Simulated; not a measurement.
# Cu2P2O7, r2SCAN: a self-consistent calculation at fixed positions

Program: an electronic-structure code (development build), plane waves with its own PAW datasets. The cell is a known structure type with other elements put in, at an estimated volume. It was generated, and needn't be a real material.

## Input

Lengths are in Å, energies in eV and positions fractional. Keys for the starting density, mixing and convergence are left out.

```yaml
crystal:
  lattice:
    - [3.25612995, 4.23696417, 0.0]
    - [3.25612995, -4.23696417, 0.0]
    - [0.92830129, 0.0, -4.45518645]
  atoms:
    - { symbol: Cu, position: [0.30427, 0.69573, 0.5] }
    - { symbol: Cu, position: [0.69573, 0.30427, 0.5] }
    - { symbol: P, position: [0.22491, 0.22491, 0.08914] }
    - { symbol: P, position: [0.77509, 0.77509, 0.91086] }
    - { symbol: O, position: [0.0, 0.0, 0.0] }
    - { symbol: O, position: [0.3843, 0.3843, 0.7828] }
    - { symbol: O, position: [0.6157, 0.6157, 0.2172] }
    - { symbol: O, position: [0.3885, 0.0803, 0.2753] }
    - { symbol: O, position: [0.9197, 0.6115, 0.7247] }
    - { symbol: O, position: [0.6115, 0.9197, 0.7247] }
    - { symbol: O, position: [0.0803, 0.3885, 0.2753] }
kpoints:
  mp_grid: { grid: [4, 4, 4], shift: [0.5, 0.5, 0.5] }
magnetization:
  spin_polarized: false
scf:
  occupations: { method: fermi_dirac, width: 0.0558 }
  lower_state_search: "off"
hamiltonian:
  pseudopotentials: { kind: paw }
  xc: r2scan
basis:
  ecutwfc: 500
```

## Result

- Free energy: -18760.9209 eV per cell, -1705.5383 eV per atom (its zero depends on the PAW datasets)
- Energy extrapolated to zero smearing: -18760.8765 eV per cell
- Valence electrons: 90
- k-points at the start of the run: 20
- Spin: not polarised

Electrons near each atom are the smooth valence density's integral over a sphere (radii in Å: Cu 1.40, P 1.39, O 0.95). The spheres may overlap, only waves up to 11 Å⁻¹ are summed, and the values aren't ionic charges.

| Atom | Electrons |
|---|---|
| Cu 1 | 18.30 |
| Cu 2 | 18.30 |
| P 3 | 8.99 |
| P 4 | 8.99 |
| O 5 | 6.06 |
| O 6 | 5.88 |
| O 7 | 5.88 |
| O 8 | 5.87 |
| O 9 | 5.87 |
| O 10 | 5.87 |
| O 11 | 5.87 |

Long-wave Fourier components of the smooth valence density, as its integral over the cell times exp(-iG·r), in electrons:

| h k l | d, Å | Re | Im |
|---|---|---|---|
| 0 1 0 | 5.095 | -11.9 | 0.00 |
| 1 0 0 | 5.095 | -11.9 | 0.00 |
| 0 0 1 | 4.455 | -24.1 | 0.00 |
| 1 -1 0 | 4.237 | -11.8 | 0.00 |
| 0 1 1 | 3.663 | 7.34 | 0.00 |
| 1 0 1 | 3.663 | 7.34 | 0.00 |
| 1 1 0 | 3.188 | 13.8 | 0.00 |
| 0 1 -1 | 3.112 | 19.1 | 0.00 |
| 1 0 -1 | 3.112 | 19.1 | 0.00 |
| 1 -1 1 | 3.070 | 32.6 | 0.00 |
| 1 -1 -1 | 3.070 | 32.6 | 0.00 |
| 1 1 1 | 2.886 | -35.6 | 0.00 |
| 1 -2 0 | 2.583 | 19.8 | 0.00 |
| 2 -1 0 | 2.583 | 19.8 | 0.00 |

This state isn't known to be the ground state.
